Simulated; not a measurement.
# O8La4AgLi, a composed functional: a self-consistent calculation at fixed positions

Program: an electronic-structure code (development build), plane waves with its own PAW datasets. The cell is a known structure type with other elements put in, at an estimated volume. It was generated, and needn't be a real material.

## Input

Lengths are in Å, energies in eV and positions fractional. Keys for the starting density, mixing and convergence are left out.

```yaml
crystal:
  lattice:
    - [-5.707747, 0.0, 0.0]
    - [0.0, -5.70171, 0.0]
    - [0.0, 2.850855, 6.167848]
  atoms:
    - { symbol: O, position: [0.747, 0.7532, 0.0] }
    - { symbol: O, position: [0.253, 0.2468, 0.0] }
    - { symbol: O, position: [0.747, 0.2468, 0.0] }
    - { symbol: O, position: [0.253, 0.7532, 0.0] }
    - { symbol: La, position: [0.0, 0.14907, 0.29814] }
    - { symbol: La, position: [0.0, 0.85093, 0.70186] }
    - { symbol: La, position: [0.5, 0.35036, 0.70072] }
    - { symbol: La, position: [0.5, 0.64964, 0.29928] }
    - { symbol: Ag, position: [0.5, 0.0, 0.0] }
    - { symbol: O, position: [0.7508, 0.0, 0.5] }
    - { symbol: O, position: [0.2492, 0.5, 0.5] }
    - { symbol: O, position: [0.2492, 0.0, 0.5] }
    - { symbol: O, position: [0.7508, 0.5, 0.5] }
    - { symbol: Li, position: [0.0, 0.5, 0.0] }
kpoints:
  mp_grid: { grid: [3, 4, 3], shift: [0.5, 0.5, 0.0] }
magnetization:
  spin_polarized: false
scf:
  occupations: { method: methfessel_paxton, width: 0.0484 }
  lower_state_search: "off"
hamiltonian:
  pseudopotentials: { kind: paw }
  xc: { exchange: r2scan, correlation: pbe }
basis:
  ecutwfc: 500
```

## Result

- Free energy: -37434.1964 eV per cell, -2673.8712 eV per atom (its zero depends on the PAW datasets)
- Energy extrapolated to zero smearing: -37434.1964 eV per cell
- Valence electrons: 114
- k-points at the start of the run: 12
- Spin: not polarised

Electrons near each atom are the smooth valence density's integral over a sphere (radii in Å: O 0.95, La 1.40, Ag 1.40, Li 1.40). The spheres may overlap, only waves up to 11 Å⁻¹ are summed, and the values aren't ionic charges.

| Atom | Electrons |
|---|---|
| O 1 | 5.69 |
| O 2 | 5.69 |
| O 3 | 5.69 |
| O 4 | 5.69 |
| La 5 | 8.27 |
| La 6 | 8.27 |
| La 7 | 8.27 |
| La 8 | 8.27 |
| Ag 9 | 18.62 |
| O 10 | 5.78 |
| O 11 | 5.78 |
| O 12 | 5.78 |
| O 13 | 5.78 |
| Li 14 | 3.18 |

Long-wave Fourier components of the smooth valence density, as its integral over the cell times exp(-iG·r), in electrons:

| h k l | d, Å | Re | Im |
|---|---|---|---|
| 0 0 1 | 6.168 | 9.22 | 0.00 |
| 1 0 0 | 5.708 | -14.5 | 0.00 |
| 0 1 0 | 5.176 | 14.3 | 0.00 |
| 0 1 -1 | 5.176 | 14.3 | 0.00 |
| 1 0 1 | 4.189 | -13.2 | 0.00 |
| 1 0 -1 | 4.189 | -13.2 | 0.00 |
| 1 1 0 | 3.834 | -2.89 | 0.00 |
| 1 1 -1 | 3.834 | -2.88 | 0.00 |
| 1 -1 0 | 3.834 | -2.89 | 0.00 |
| 1 -1 1 | 3.834 | -2.88 | 0.00 |
| 0 1 1 | 3.335 | 11.8 | 0.00 |
| 0 1 -2 | 3.335 | 11.8 | 0.00 |
| 0 0 2 | 3.084 | 38.1 | 0.00 |
| 1 1 1 | 2.880 | -28.2 | 0.00 |

This state isn't known to be the ground state.
